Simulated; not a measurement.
# KRh2P2, PBE: a self-consistent calculation at fixed positions

Program: an electronic-structure code (development build), plane waves with its own PAW datasets. The cell is strained, with displaced atoms. It was generated, and needn't be a real material.

## Input

Lengths are in Å, energies in eV and positions fractional. Keys for the starting density, mixing and convergence are left out.

```yaml
crystal:
  lattice:
    - [-0.002819, 3.983742, 0.011852]
    - [3.986885, -0.002819, -0.038207]
    - [2.055905, 1.970648, -6.652505]
  atoms:
    - { symbol: K, position: [0.997986, 0.99127, 0.002144] }
    - { symbol: Rh, position: [0.75654, 0.258972, 0.508038] }
    - { symbol: Rh, position: [0.247582, 0.738388, 0.490367] }
    - { symbol: P, position: [0.349124, 0.363803, 0.283111] }
    - { symbol: P, position: [0.642763, 0.644818, 0.720035] }
kpoints:
  mp_grid: { grid: [5, 5, 3], shift: [0.0, 0.5, 0.0] }
magnetization:
  spin_polarized: false
scf:
  occupations: { method: fermi_dirac }
  lower_state_search: "off"
hamiltonian:
  pseudopotentials: { kind: paw }
  xc: pbe
basis:
  ecutwfc: 420
```

## Result

- Free energy: -15858.0629 eV per cell, -3171.6126 eV per atom (its zero depends on the PAW datasets)
- Energy extrapolated to zero smearing: -15858.0361 eV per cell
- Valence electrons: 53
- k-points at the start of the run: 38
- Spin: not polarised

Electrons near each atom are the smooth valence density's integral over a sphere (radii in Å: K 1.40, Rh 1.40, P 1.39). The spheres may overlap, only waves up to 11 Å⁻¹ are summed, and the values aren't ionic charges.

| Atom | Electrons |
|---|---|
| K 1 | 7.84 |
| Rh 2 | 16.31 |
| Rh 3 | 16.31 |
| P 4 | 4.60 |
| P 5 | 4.55 |

Long-wave Fourier components of the smooth valence density, as its integral over the cell times exp(-iG·r), in electrons:

| h k l | d, Å | Re | Im |
|---|---|---|---|
| 0 0 1 | 6.638 | -24.5 | -0.24 |
| 0 1 1 | 3.838 | 5.75 | 0.42 |
| 1 0 0 | 3.822 | 3.56 | -0.01 |
| 1 0 1 | 3.809 | 0.41 | -0.04 |
| 0 1 0 | 3.798 | 1.05 | 0.41 |
| 0 0 2 | 3.319 | 24.3 | 0.17 |
| 0 1 2 | 2.991 | 4.26 | -0.07 |
| 1 0 -1 | 2.970 | 8.55 | 0.22 |
| 1 0 2 | 2.952 | 10.7 | -0.06 |
| 0 1 -1 | 2.934 | 7.95 | 0.29 |
| 1 -1 0 | 2.820 | -12.4 | 0.40 |
| 1 1 1 | 2.816 | -12.2 | 0.21 |
| 1 -1 -1 | 2.612 | 22.5 | -0.66 |
| 1 1 2 | 2.601 | 22.3 | 0.28 |

This state isn't known to be the ground state.
